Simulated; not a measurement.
# Zn2As2Ca, a composed functional: a self-consistent calculation at fixed positions

Program: an electronic-structure code (development build), plane waves with its own PAW datasets. The cell is a crystal's, with a point defect. It was generated, and needn't be a real material.

## Input

Lengths are in Å, energies in eV and positions fractional. Keys for the starting density, mixing and convergence are left out.

```yaml
crystal:
  lattice:
    - [4.063713, -0.047076, 0.013082]
    - [-2.072625, 3.785194, -0.011401]
    - [0.022035, -0.009452, 7.193515]
  atoms:
    - { symbol: Zn, position: [0.349649, 0.666483, 0.247694] }
    - { symbol: As, position: [0.659837, 0.330534, 0.749017] }
    - { symbol: Ca, position: [0.980469, 0.984118, 0.013788] }
    - { symbol: Zn, position: [0.31907, 0.648667, 0.621104] }
    - { symbol: As, position: [0.686277, 0.341722, 0.371048] }
kpoints:
  mp_grid: { grid: [3, 3, 2], shift: [0, 0, 0] }
magnetization:
  spin_polarized: false
scf:
  occupations: { method: fermi_dirac }
hamiltonian:
  pseudopotentials: { kind: paw }
  xc: { exchange: pbesol, correlation: pbesol, exx: { coeff: 0.328 } }
basis:
  ecutwfc: 420
```

## Result

The hybrid ran on the mesh above. Its free energy and density were then corrected to a 5×5×3 mesh, by adding the change that a PBEsol run showed between the two meshes.

- Free energy: -18056.7309 eV per cell, -3611.3462 eV per atom (its zero depends on the PAW datasets)
- Valence electrons: 64
- k-points at the start of the run: 10
- Spin: not polarised

Electrons near each atom are the smooth valence density's integral over a sphere (radii in Å: Zn 1.40, As 1.40, Ca 1.40). The spheres may overlap, only waves up to 11 Å⁻¹ are summed, and the values aren't ionic charges.

| Atom | Electrons |
|---|---|
| Zn 1 | 11.40 |
| As 2 | 14.12 |
| Ca 3 | 8.40 |
| Zn 4 | 11.14 |
| As 5 | 13.99 |

Long-wave Fourier components of the smooth valence density, as its integral over the cell times exp(-iG·r), in electrons:

| h k l | d, Å | Re | Im |
|---|---|---|---|
| 0 0 1 | 7.193 | -8.78 | -0.38 |
| 0 1 0 | 3.761 | -15.6 | -3.21 |
| 1 -1 0 | 3.609 | -13.5 | -2.40 |
| 0 0 2 | 3.597 | -14.3 | 0.46 |
| 1 0 0 | 3.542 | -13.3 | 4.57 |
| 0 1 -1 | 3.336 | 7.95 | 2.47 |
| 0 1 1 | 3.329 | 19.5 | 1.16 |
| 1 -1 1 | 3.234 | 18.6 | 0.20 |
| 1 -1 -1 | 3.217 | 7.12 | 1.36 |
| 1 0 1 | 3.183 | 7.64 | -0.93 |
| 1 0 -1 | 3.172 | 14.5 | 0.19 |
| 0 1 -2 | 2.603 | -0.93 | 3.36 |
| 0 1 2 | 2.596 | 27.1 | 1.42 |
| 1 -1 2 | 2.556 | 26.5 | -0.33 |

This state isn't known to be the ground state.
